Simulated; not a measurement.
# NbO8K3, a composed functional +U: a self-consistent calculation at fixed positions

Program: an electronic-structure code (development build), plane waves with its own PAW datasets. The cell matches entry 7713316 of the Crystallography Open Database, at 0.980 times its volume per atom.

## Input

Lengths are in Å, energies in eV and positions fractional. Keys for the starting density, mixing and convergence are left out.

```yaml
crystal:
  lattice:
    - [-3.36929045, 3.36929045, 3.85931489]
    - [3.36929045, -3.36929045, 3.85931489]
    - [3.36929045, 3.36929045, -3.85931489]
  atoms:
    - { symbol: Nb, position: [0.0, 0.0, 0.0] }
    - { symbol: O, position: [0.66945, 0.66945, 0.72062] }
    - { symbol: O, position: [0.33055, 0.05117, 0.0] }
    - { symbol: O, position: [0.94883, 0.94883, 0.27938] }
    - { symbol: O, position: [0.05117, 0.33055, 0.0] }
    - { symbol: O, position: [0.76732, 0.76732, 0.57304] }
    - { symbol: O, position: [0.23268, 0.80572, 0.0] }
    - { symbol: O, position: [0.19428, 0.19428, 0.42696] }
    - { symbol: O, position: [0.80572, 0.23268, 0.0] }
    - { symbol: K, position: [0.75, 0.25, 0.5] }
    - { symbol: K, position: [0.25, 0.75, 0.5] }
    - { symbol: K, position: [0.5, 0.5, 0.0] }
kpoints:
  mp_grid: { grid: [4, 4, 4], shift: [0.0, 0.0, 0.0] }
magnetization:
  spin_polarized: false
scf:
  occupations: { method: cold, width: 0.012 }
  lower_state_search: "off"
hamiltonian:
  pseudopotentials: { kind: paw }
  xc: { exchange: r2scan, correlation: pbesol }
  hubbard:
    projectors: all-electron-ortho-atomic
    sites: [{ species: Nb, l: d, u_eff: 2.02 }]
basis:
  ecutwfc: 500
```

## Result

- Free energy: -13762.8000 eV per cell, -1146.9000 eV per atom (its zero depends on the PAW datasets)
- Energy extrapolated to zero smearing: -13762.8000 eV per cell
- Valence electrons: 88
- k-points at the start of the run: 13
- Spin: not polarised

Electrons near each atom are the smooth valence density's integral over a sphere (radii in Å: Nb 1.40, O 0.95, K 1.40). The spheres may overlap, only waves up to 11 Å⁻¹ are summed, and the values aren't ionic charges.

| Atom | Electrons |
|---|---|
| Nb 1 | 12.23 |
| O 2 | 5.75 |
| O 3 | 5.75 |
| O 4 | 5.75 |
| O 5 | 5.75 |
| O 6 | 5.71 |
| O 7 | 5.71 |
| O 8 | 5.71 |
| O 9 | 5.71 |
| K 10 | 7.87 |
| K 11 | 7.87 |
| K 12 | 7.86 |

Eigenvalues of the Hubbard occupation matrices (for one spin):

- Nb 1 4d: 0.21 0.31 0.31 0.31 0.33

Long-wave Fourier components of the smooth valence density, as its integral over the cell times exp(-iG·r), in electrons:

| h k l | d, Å | Re | Im |
|---|---|---|---|
| 0 1 0 | 5.076 | 12.7 | 0.00 |
| 0 1 -1 | 5.076 | 12.7 | 0.00 |
| 1 0 0 | 5.076 | 12.7 | 0.00 |
| 1 0 -1 | 5.076 | 12.7 | 0.00 |
| 0 0 1 | 4.765 | 12.4 | 0.00 |
| 1 -1 0 | 4.765 | 12.4 | 0.00 |
| 1 1 -1 | 3.859 | 6.76 | 0.00 |
| 1 -1 1 | 3.369 | 3.73 | 0.00 |
| 1 -1 -1 | 3.369 | 3.73 | 0.00 |
| 0 2 -1 | 2.999 | 17.3 | 10.8 |
| 1 1 0 | 2.999 | 17.3 | -10.8 |
| 1 1 -2 | 2.999 | 17.3 | -10.8 |
| 2 0 -1 | 2.999 | 17.3 | 10.8 |
| 0 1 1 | 2.807 | -2.65 | -12.7 |

This state isn't known to be the ground state.
